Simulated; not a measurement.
# Fe2K2S4, PBE +U: a self-consistent calculation at fixed positions

Program: an electronic-structure code (development build), plane waves with its own PAW datasets. The cell matches entry 1008695 of the Crystallography Open Database, at 1.020 times its volume per atom.

## Input

Lengths are in Å, energies in eV and positions fractional. Keys for the starting density, mixing and convergence are left out.

```yaml
crystal:
  lattice:
    - [3.56505994, 5.70298843, 0.0]
    - [3.56505994, -5.70298843, 0.0]
    - [2.14293226, 0.0, -4.99983296]
  atoms:
    - { symbol: Fe, position: [0.002, 0.998, 0.75], spin: 4, spin_axis: [1.0, 0.0, 0.0] }
    - { symbol: Fe, position: [0.998, 0.002, 0.25], spin: 4, spin_axis: [-0.5, 0.86602, 0.0] }
    - { symbol: K, position: [0.359, 0.641, 0.75] }
    - { symbol: K, position: [0.641, 0.359, 0.25] }
    - { symbol: S, position: [0.295, 0.077, 0.877] }
    - { symbol: S, position: [0.923, 0.705, 0.623] }
    - { symbol: S, position: [0.705, 0.923, 0.123] }
    - { symbol: S, position: [0.077, 0.295, 0.377] }
kpoints:
  mp_grid: { grid: [3, 3, 4], shift: [0.5, 0.5, 0.5] }
magnetization:
  noncollinear: true
  spin_orbit: false
scf:
  occupations: { method: fermi_dirac, width: 0.0938 }
hamiltonian:
  pseudopotentials: { kind: paw }
  xc: pbe
  hubbard:
    projectors: all-electron-ortho-atomic
    sites: [{ species: Fe, l: d, u_eff: 3.67 }]
basis:
  ecutwfc: 420
```

## Result

- Free energy: -15646.7871 eV per cell, -1955.8484 eV per atom (its zero depends on the PAW datasets)
- Energy extrapolated to zero smearing: -15646.7870 eV per cell
- Valence electrons: 74
- k-points at the start of the run: 36
- Spin: spinor wavefunctions
- Total spin moment of the cell: about (0.0, 0.0, 0.0) μB

Electrons near each atom are the smooth valence density's integral over a sphere (radii in Å: Fe 1.40, K 1.40, S 1.32). The spheres may overlap, only waves up to 11 Å⁻¹ are summed, and the values aren't ionic charges. The spin moments are the program's own, under a smooth weight round each atom that overlaps its neighbours', so an atom can show some of a neighbour's spin and they needn't add up to the total.

| Atom | Electrons | Spin moment (x, y, z), μB |
|---|---|---|
| Fe 1 | 15.99 | 2.79, -1.61, 0.00 |
| Fe 2 | 15.99 | -2.79, 1.61, 0.00 |
| K 3 | 7.82 | 0.00, 0.00, 0.00 |
| K 4 | 7.82 | 0.00, 0.00, 0.00 |
| S 5 | 5.47 | 0.08, -0.05, 0.00 |
| S 6 | 5.47 | 0.08, -0.05, 0.00 |
| S 7 | 5.47 | -0.08, 0.05, 0.00 |
| S 8 | 5.47 | -0.08, 0.05, 0.00 |

Eigenvalues of the Hubbard occupation matrices (spin and orbital together):

- Fe 1 3d: 0.15 0.18 0.34 0.38 0.44 0.96 0.98 0.98 0.98 0.99
- Fe 2 3d: 0.15 0.18 0.34 0.38 0.44 0.96 0.98 0.98 0.98 0.99

Long-wave Fourier components of the smooth valence density, as its integral over the cell times exp(-iG·r), in electrons:

| h k l | d, Å | Re | Im |
|---|---|---|---|
| 1 -1 0 | 5.703 | 29.5 | 0.00 |
| 0 1 0 | 5.682 | 25.1 | 0.00 |
| 1 0 0 | 5.682 | 25.1 | 0.00 |
| 0 1 1 | 4.616 | -6.44 | 0.00 |
| 1 0 1 | 4.616 | 6.44 | 0.00 |
| 1 -1 1 | 3.760 | -1.10 | 0.00 |
| 1 -1 -1 | 3.760 | 1.10 | 0.00 |
| 1 -2 0 | 3.289 | 31.0 | 0.00 |
| 2 -1 0 | 3.289 | 31.0 | 0.00 |
| 1 1 0 | 3.277 | 26.1 | 0.00 |
| 0 1 -1 | 3.244 | 15.8 | 0.00 |
| 1 0 -1 | 3.244 | -15.8 | 0.00 |
| 1 -2 -1 | 3.037 | -2.00 | 0.00 |
| 2 -1 1 | 3.037 | 2.00 | 0.00 |

This state isn't known to be the ground state.
